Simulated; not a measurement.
# Co4As2, a composed functional: a self-consistent calculation at fixed positions

Program: an electronic-structure code (development build), plane waves with its own PAW datasets. The cell is a known structure type with other elements put in, at an estimated volume. It was generated, and needn't be a real material.

## Input

Lengths are in Å, energies in eV and positions fractional. Keys for the starting density, mixing and convergence are left out.

```yaml
crystal:
  lattice:
    - [3.628939, 0.0, 0.0]
    - [0.0, 3.628939, 0.0]
    - [0.0, 0.0, 6.044701]
  atoms:
    - { symbol: Co, position: [0.0, 0.0, 0.0] }
    - { symbol: Co, position: [0.5, 0.5, 0.0] }
    - { symbol: Co, position: [0.5, 0.0, 0.67] }
    - { symbol: Co, position: [0.0, 0.5, 0.33] }
    - { symbol: As, position: [0.5, 0.0, 0.265] }
    - { symbol: As, position: [0.0, 0.5, 0.735] }
kpoints:
  mp_grid: { grid: [5, 5, 3], shift: [0.5, 0.5, 0.5] }
magnetization:
  spin_polarized: false
scf:
  occupations: { method: fermi_dirac }
  lower_state_search: "off"
hamiltonian:
  pseudopotentials: { kind: paw }
  xc: { exchange: { pbe: 0.44, b88: 0.56 }, correlation: pbe }
basis:
  ecutwfc: 420
```

## Result

- Free energy: -30246.3810 eV per cell, -5041.0635 eV per atom (its zero depends on the PAW datasets)
- Energy extrapolated to zero smearing: -30246.2081 eV per cell
- Valence electrons: 98
- k-points at the start of the run: 12
- Spin: not polarised

Electrons near each atom are the smooth valence density's integral over a sphere (radii in Å: Co 1.39, As 1.40). The spheres may overlap, only waves up to 11 Å⁻¹ are summed, and the values aren't ionic charges.

| Atom | Electrons |
|---|---|
| Co 1 | 17.10 |
| Co 2 | 17.10 |
| Co 3 | 16.60 |
| Co 4 | 16.60 |
| As 5 | 14.44 |
| As 6 | 14.44 |

Long-wave Fourier components of the smooth valence density, as the integral over the cell of the density times exp(-iG·r), in electrons:

| h k l | d, Å | Re | Im |
|---|---|---|---|
| 0 0 1 | 6.045 | 13.7 | 0.00 |
| 0 1 1 | 3.111 | 0.00 | 2.10 |
| 0 1 -1 | 3.111 | 0.00 | -2.10 |
| 1 0 1 | 3.111 | 0.00 | -2.10 |
| 1 0 -1 | 3.111 | 0.00 | 2.10 |
| 0 0 2 | 3.022 | -7.97 | 0.00 |
| 1 1 0 | 2.566 | -17.9 | 0.00 |
| 1 -1 0 | 2.566 | -17.9 | 0.00 |
| 1 1 1 | 2.362 | 33.9 | 0.00 |
| 1 1 -1 | 2.362 | 33.9 | 0.00 |
| 1 -1 1 | 2.362 | 33.9 | 0.00 |
| 1 -1 -1 | 2.362 | 33.9 | 0.00 |
| 0 1 2 | 2.322 | 0.00 | -15.1 |
| 0 1 -2 | 2.322 | 0.00 | 15.1 |

This state isn't known to be the ground state. Spin polarisation was switched off, and a magnetic state may lie much lower.
